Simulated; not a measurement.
# Ba2N2H8, r2SCAN: a self-consistent calculation at fixed positions

Program: an electronic-structure code (development build), plane waves with its own PAW datasets. The cell is a known structure type with other elements put in, then strained and with its atoms displaced. It was generated, and needn't be a real material.

## Input

Lengths are in Å, energies in eV and positions fractional. Keys for the starting density, mixing and convergence are left out.

```yaml
crystal:
  lattice:
    - [5.37721, 0.085663, -0.030877]
    - [0.085663, 5.469365, 0.045666]
    - [-0.021614, 0.031966, 3.788197]
  atoms:
    - { symbol: Ba, position: [0.99347, 0.511284, 0.531037] }
    - { symbol: Ba, position: [0.484686, 0.021474, 0.475747] }
    - { symbol: "N", position: [0.993456, 0.001163, 0.993149] }
    - { symbol: "N", position: [0.495274, 0.478084, 0.008377] }
    - { symbol: H, position: [0.008732, 0.13846, 0.141582] }
    - { symbol: H, position: [0.369516, 0.490514, 0.139843] }
    - { symbol: H, position: [0.003885, 0.873295, 0.119156] }
    - { symbol: H, position: [0.650249, 0.510847, 0.153178] }
    - { symbol: H, position: [0.48804, 0.346808, 0.871345] }
    - { symbol: H, position: [0.826185, 0.010752, 0.872555] }
    - { symbol: H, position: [0.486088, 0.626815, 0.879805] }
    - { symbol: H, position: [0.167243, 0.001516, 0.843899] }
kpoints:
  mp_grid: { grid: [4, 4, 5], shift: [0.5, 0.5, 0.5] }
magnetization:
  spin_polarized: false
scf:
  occupations: { method: fermi_dirac }
  lower_state_search: "off"
hamiltonian:
  pseudopotentials: { kind: paw }
  xc: r2scan
basis:
  ecutwfc: 500
```

## Result

- Free energy: -12814.9907 eV per cell, -1067.9159 eV per atom (its zero depends on the PAW datasets)
- Energy extrapolated to zero smearing: -12814.9132 eV per cell
- Valence electrons: 38
- k-points at the start of the run: 40
- Spin: not polarised

Electrons near each atom are the smooth valence density's integral over a sphere (radii in Å: Ba 1.40, N 1.02, H 0.66). The spheres may overlap, only waves up to 11 Å⁻¹ are summed, and the values aren't ionic charges.

| Atom | Electrons |
|---|---|
| Ba 1 | 7.63 |
| Ba 2 | 7.66 |
| N 3 | 5.92 |
| N 4 | 6.10 |
| H 5 | 1.11 |
| H 6 | 1.37 |
| H 7 | 1.38 |
| H 8 | 0.98 |
| H 9 | 1.24 |
| H 10 | 1.00 |
| H 11 | 1.13 |
| H 12 | 0.86 |

Long-wave Fourier components of the smooth valence density, as its integral over the cell times exp(-iG·r), in electrons:

| h k l | d, Å | Re | Im |
|---|---|---|---|
| 0 1 0 | 5.467 | 0.10 | -1.20 |
| 1 0 0 | 5.375 | -0.27 | -0.47 |
| 1 1 0 | 3.895 | 0.69 | 1.08 |
| 0 0 1 | 3.788 | 1.67 | 0.09 |
| 1 -1 0 | 3.773 | 1.28 | -1.92 |
| 0 1 1 | 3.139 | -0.01 | -0.39 |
| 1 0 -1 | 3.114 | -0.25 | -0.71 |
| 0 1 -1 | 3.089 | 0.22 | -0.14 |
| 1 0 1 | 3.079 | 0.04 | 1.07 |
| 0 2 0 | 2.733 | 13.5 | -0.46 |
| 1 1 1 | 2.720 | 13.1 | 0.34 |
| 1 1 -1 | 2.711 | 13.3 | 0.84 |
| 1 -1 -1 | 2.700 | 13.1 | 1.21 |
| 2 0 0 | 2.688 | 12.7 | 1.27 |

This state isn't known to be the ground state.
